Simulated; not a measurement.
# CdLiSi, r2SCAN: a self-consistent calculation at fixed positions

Program: an electronic-structure code (development build), plane waves with its own PAW datasets. The cell is a known structure type with other elements put in, then strained and with its atoms displaced. It was generated, and needn't be a real material.

## Input

Lengths are in Å, energies in eV and positions fractional. Keys for the starting density, mixing and convergence are left out.

```yaml
crystal:
  lattice:
    - [-0.00472, 3.100562, 3.232112]
    - [3.203677, 0.010595, 3.216797]
    - [3.219505, 3.101075, -0.005234]
  atoms:
    - { symbol: Cd, position: [0.98821, 0.039265, 0.988345] }
    - { symbol: Li, position: [0.482075, 0.497921, 0.446324] }
    - { symbol: Si, position: [0.258176, 0.246864, 0.260023] }
kpoints:
  mp_grid: { grid: [5, 5, 5], shift: [0.5, 0.0, 0.5] }
magnetization:
  spin_polarized: false
scf:
  occupations: { method: fermi_dirac }
  lower_state_search: "off"
hamiltonian:
  pseudopotentials: { kind: paw }
  xc: r2scan
basis:
  ecutwfc: 500
```

## Result

- Free energy: -9112.1752 eV per cell, -3037.3917 eV per atom (its zero depends on the PAW datasets)
- Energy extrapolated to zero smearing: -9112.1490 eV per cell
- Valence electrons: 27
- k-points at the start of the run: 63
- Spin: not polarised

Electrons near each atom are the smooth valence density's integral over a sphere (radii in Å: Cd 1.40, Li 1.40, Si 1.40). The spheres may overlap, only waves up to 11 Å⁻¹ are summed, and the values aren't ionic charges.

| Atom | Electrons |
|---|---|
| Cd 1 | 18.76 |
| Li 2 | 2.68 |
| Si 3 | 3.13 |

Long-wave Fourier components of the smooth valence density, as its integral over the cell times exp(-iG·r), in electrons:

| h k l | d, Å | Re | Im |
|---|---|---|---|
| 0 0 1 | 3.677 | 13.1 | -1.28 |
| 1 0 0 | 3.676 | 13.0 | -0.81 |
| 1 1 1 | 3.669 | 13.4 | -0.78 |
| 0 1 0 | 3.653 | 12.6 | -5.40 |
| 1 1 0 | 3.227 | 14.5 | -2.13 |
| 0 1 1 | 3.214 | 14.3 | -1.70 |
| 1 0 1 | 3.095 | 14.1 | 2.98 |
| 1 0 -1 | 2.284 | 12.5 | -0.35 |
| 1 2 1 | 2.270 | 11.6 | -2.92 |
| 2 1 1 | 2.237 | 11.9 | 0.56 |
| 1 1 2 | 2.233 | 11.7 | 0.82 |
| 0 1 -1 | 2.230 | 11.6 | -3.77 |
| 1 -1 0 | 2.226 | 11.7 | 3.43 |
| 2 1 0 | 1.942 | 7.40 | -1.33 |

This state isn't known to be the ground state.
